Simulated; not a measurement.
# PrO2H2, PBE: a self-consistent calculation at fixed positions

Program: an electronic-structure code (development build), plane waves with its own PAW datasets. The system is an isolated atom, molecule or cluster in a periodic box.

## Input

Lengths are in Å, energies in eV and positions fractional. Keys for the starting density, mixing and convergence are left out.

```yaml
crystal:
  lattice:
    - [14.289383, 0.0, 0.0]
    - [0.0, 14.289383, 0.0]
    - [0.0, 0.0, 14.289383]
  atoms:
    - { symbol: Pr, position: [0.5, 0.5, 0.5] }
    - { symbol: O, position: [0.64054228, 0.5, 0.597498469] }
    - { symbol: H, position: [0.629014443, 0.5, 0.664453588] }
    - { symbol: O, position: [0.35945772, 0.5, 0.597498469] }
    - { symbol: H, position: [0.370985557, 0.5, 0.664453588] }
kpoints:
  mp_grid: { grid: [1, 1, 1], shift: [0.0, 0.0, 0.0] }
magnetization:
  spin_polarized: false
scf:
  occupations: { method: fermi_dirac }
  lower_state_search: "off"
hamiltonian:
  pseudopotentials: { kind: paw }
  xc: pbe
basis:
  ecutwfc: 420
```

## Result

- Free energy: -8099.8101 eV per cell, -1619.9620 eV per atom (its zero depends on the PAW datasets)
- Energy extrapolated to zero smearing: -8099.4336 eV per cell
- Valence electrons: 27
- k-points at the start of the run: 1
- Spin: not polarised

Electrons near each atom are the smooth valence density's integral over a sphere (radii in Å: Pr 1.40, O 0.95, H 0.66). The spheres may overlap, only waves up to 11 Å⁻¹ are summed, and the values aren't ionic charges.

| Atom | Electrons |
|---|---|
| Pr 1 | 10.37 |
| O 2 | 5.73 |
| H 3 | 1.05 |
| O 4 | 5.73 |
| H 5 | 1.05 |

Long-wave Fourier components of the smooth valence density, as its integral over the cell times exp(-iG·r), in electrons:

| h k l | d, Å | Re | Im |
|---|---|---|---|
| 0 0 1 | 14.289 | -23.2 | 8.80 |
| 0 1 0 | 14.289 | -26.2 | 0.00 |
| 1 0 0 | 14.289 | -21.0 | 0.00 |
| 0 1 1 | 10.104 | 22.5 | -8.63 |
| 0 1 -1 | 10.104 | 22.5 | 8.63 |
| 1 0 1 | 10.104 | 18.4 | -5.53 |
| 1 0 -1 | 10.104 | 18.4 | 5.53 |
| 1 1 0 | 10.104 | 20.4 | 0.00 |
| 1 -1 0 | 10.104 | 20.4 | 0.00 |
| 1 1 1 | 8.250 | -17.9 | 5.44 |
| 1 1 -1 | 8.250 | -17.9 | -5.44 |
| 1 -1 1 | 8.250 | -17.9 | 5.44 |
| 1 -1 -1 | 8.250 | -17.9 | -5.44 |
| 0 0 2 | 7.145 | 14.0 | -13.0 |

This state isn't known to be the ground state.
